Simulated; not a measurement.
# Sc3P3Ti3, PBE: a self-consistent calculation at fixed positions

Program: an electronic-structure code (development build), plane waves with its own PAW datasets. The cell is a known structure type with other elements put in, at an estimated volume. It was generated, and needn't be a real material.

## Input

Lengths are in Å, energies in eV and positions fractional. Keys for the starting density, mixing and convergence are left out.

```yaml
crystal:
  lattice:
    - [6.741015, 0.0, 0.0]
    - [-3.370508, 5.837891, 0.0]
    - [0.0, 0.0, 3.46499]
  atoms:
    - { symbol: Sc, position: [0.2536, 0.0, 0.0] }
    - { symbol: Sc, position: [0.7464, 0.7464, 0.0] }
    - { symbol: Sc, position: [0.0, 0.2536, 0.0] }
    - { symbol: P, position: [0.3333, 0.6667, 0.0] }
    - { symbol: P, position: [0.6667, 0.3333, 0.0] }
    - { symbol: Ti, position: [0.5937, 0.0, 0.5] }
    - { symbol: Ti, position: [0.4063, 0.4063, 0.5] }
    - { symbol: Ti, position: [0.0, 0.5937, 0.5] }
    - { symbol: P, position: [0.0, 0.0, 0.5] }
kpoints:
  mp_grid: { grid: [3, 3, 5], shift: [0.0, 0.0, 0.0] }
magnetization:
  spin_polarized: false
scf:
  occupations: { method: fermi_dirac }
  lower_state_search: "off"
hamiltonian:
  pseudopotentials: { kind: paw }
  xc: pbe
total_charge: 1
basis:
  ecutwfc: 420
```

## Result

- Free energy: -16195.2280 eV per cell, -1799.4698 eV per atom (its zero depends on the PAW datasets)
- Energy extrapolated to zero smearing: -16195.0983 eV per cell
- Valence electrons: 83
- k-points at the start of the run: 12
- Spin: not polarised

Electrons near each atom are the smooth valence density's integral over a sphere (radii in Å: Sc 1.40, P 1.39, Ti 1.40). The spheres may overlap, only waves up to 11 Å⁻¹ are summed, and the values aren't ionic charges.

| Atom | Electrons |
|---|---|
| Sc 1 | 10.07 |
| Sc 2 | 10.07 |
| Sc 3 | 10.07 |
| P 4 | 4.77 |
| P 5 | 4.77 |
| Ti 6 | 10.87 |
| Ti 7 | 10.87 |
| Ti 8 | 10.87 |
| P 9 | 5.16 |

Long-wave Fourier components of the smooth valence density, as its integral over the cell times exp(-iG·r), in electrons:

| h k l | d, Å | Re | Im |
|---|---|---|---|
| 1 -1 0 | 5.838 | 2.08 | 0.00 |
| 1 0 0 | 5.838 | 2.08 | 0.00 |
| 0 1 0 | 5.838 | 2.08 | 0.00 |
| 0 0 1 | 3.465 | -0.50 | 0.00 |
| 2 -1 0 | 3.370 | -10.7 | -1.82 |
| 1 -2 0 | 3.370 | -10.7 | 1.82 |
| 1 1 0 | 3.370 | -10.7 | 1.82 |
| 1 -1 1 | 2.980 | 7.33 | 0.00 |
| 1 -1 -1 | 2.980 | 7.33 | 0.00 |
| 0 1 1 | 2.980 | 7.33 | 0.00 |
| 0 1 -1 | 2.980 | 7.33 | 0.00 |
| 1 0 1 | 2.980 | 7.33 | 0.00 |
| 1 0 -1 | 2.980 | 7.33 | 0.00 |
| 2 -2 0 | 2.919 | 6.39 | 0.00 |

This state isn't known to be the ground state.
